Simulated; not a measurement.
# ZnPd2Sb2, HSE06: a self-consistent calculation at fixed positions

Program: an electronic-structure code (development build), plane waves with its own PAW datasets. The cell is a known structure type with other elements put in, then strained and with its atoms displaced. It was generated, and needn't be a real material.

## Input

Lengths are in Å, energies in eV and positions fractional. Keys for the starting density, mixing and convergence are left out.

```yaml
crystal:
  lattice:
    - [0.005063, 4.333652, 0.008878]
    - [4.378876, 0.005063, -0.025754]
    - [2.223022, 2.158653, -5.303237]
  atoms:
    - { symbol: Zn, position: [0.961885, 0.094419, 0.990014] }
    - { symbol: Pd, position: [0.747997, 0.28759, 0.445922], spin: 1.0 }
    - { symbol: Pd, position: [0.253007, 0.729716, 0.528219], spin: 1.0 }
    - { symbol: Sb, position: [0.309308, 0.430554, 0.251212] }
    - { symbol: Sb, position: [0.668368, 0.619679, 0.701488] }
kpoints:
  mp_grid: { grid: [3, 3, 2], shift: [0, 0, 0] }
magnetization:
  spin_polarized: true
scf:
  occupations: { method: fermi_dirac }
hamiltonian:
  pseudopotentials: { kind: paw }
  xc: hse06
basis:
  ecutwfc: 420
```

## Result

The hybrid ran on the mesh above. Its free energy and density were then corrected to a 5×5×4 mesh, by adding the change that a PBE run showed between the two meshes.

- Free energy: -30245.8345 eV per cell, -6049.1669 eV per atom (its zero depends on the PAW datasets)
- Valence electrons: 78
- k-points at the start of the run: 10
- Spin: collinear, with every site's spin moment under 0.01 μB

Electrons near each atom are the smooth valence density's integral over a sphere (radii in Å: Zn 1.40, Pd 1.40, Sb 1.40). The spheres may overlap, only waves up to 11 Å⁻¹ are summed, and the values aren't ionic charges.

| Atom | Electrons |
|---|---|
| Zn 1 | 10.86 |
| Pd 2 | 17.82 |
| Pd 3 | 17.82 |
| Sb 4 | 13.43 |
| Sb 5 | 13.52 |

Long-wave Fourier components of the smooth valence density, as its integral over the cell times exp(-iG·r), in electrons:

| h k l | d, Å | Re | Im |
|---|---|---|---|
| 0 0 1 | 5.295 | -23.3 | -2.34 |
| 0 1 1 | 4.063 | -3.08 | -4.87 |
| 0 1 0 | 4.030 | -14.9 | -2.28 |
| 1 0 0 | 4.016 | -0.32 | 1.65 |
| 1 0 1 | 4.005 | -0.68 | -0.41 |
| 1 1 1 | 3.084 | 2.43 | -1.91 |
| 1 -1 0 | 3.076 | -2.50 | 8.65 |
| 0 1 2 | 2.764 | 29.9 | -0.67 |
| 1 0 -1 | 2.742 | 18.2 | 0.64 |
| 0 1 -1 | 2.732 | 26.1 | -9.49 |
| 1 0 2 | 2.731 | 7.04 | 5.13 |
| 1 -1 -1 | 2.673 | 16.6 | 4.02 |
| 1 1 2 | 2.671 | 24.9 | -0.25 |
| 1 1 0 | 2.659 | 25.7 | -3.74 |

This state isn't known to be the ground state.
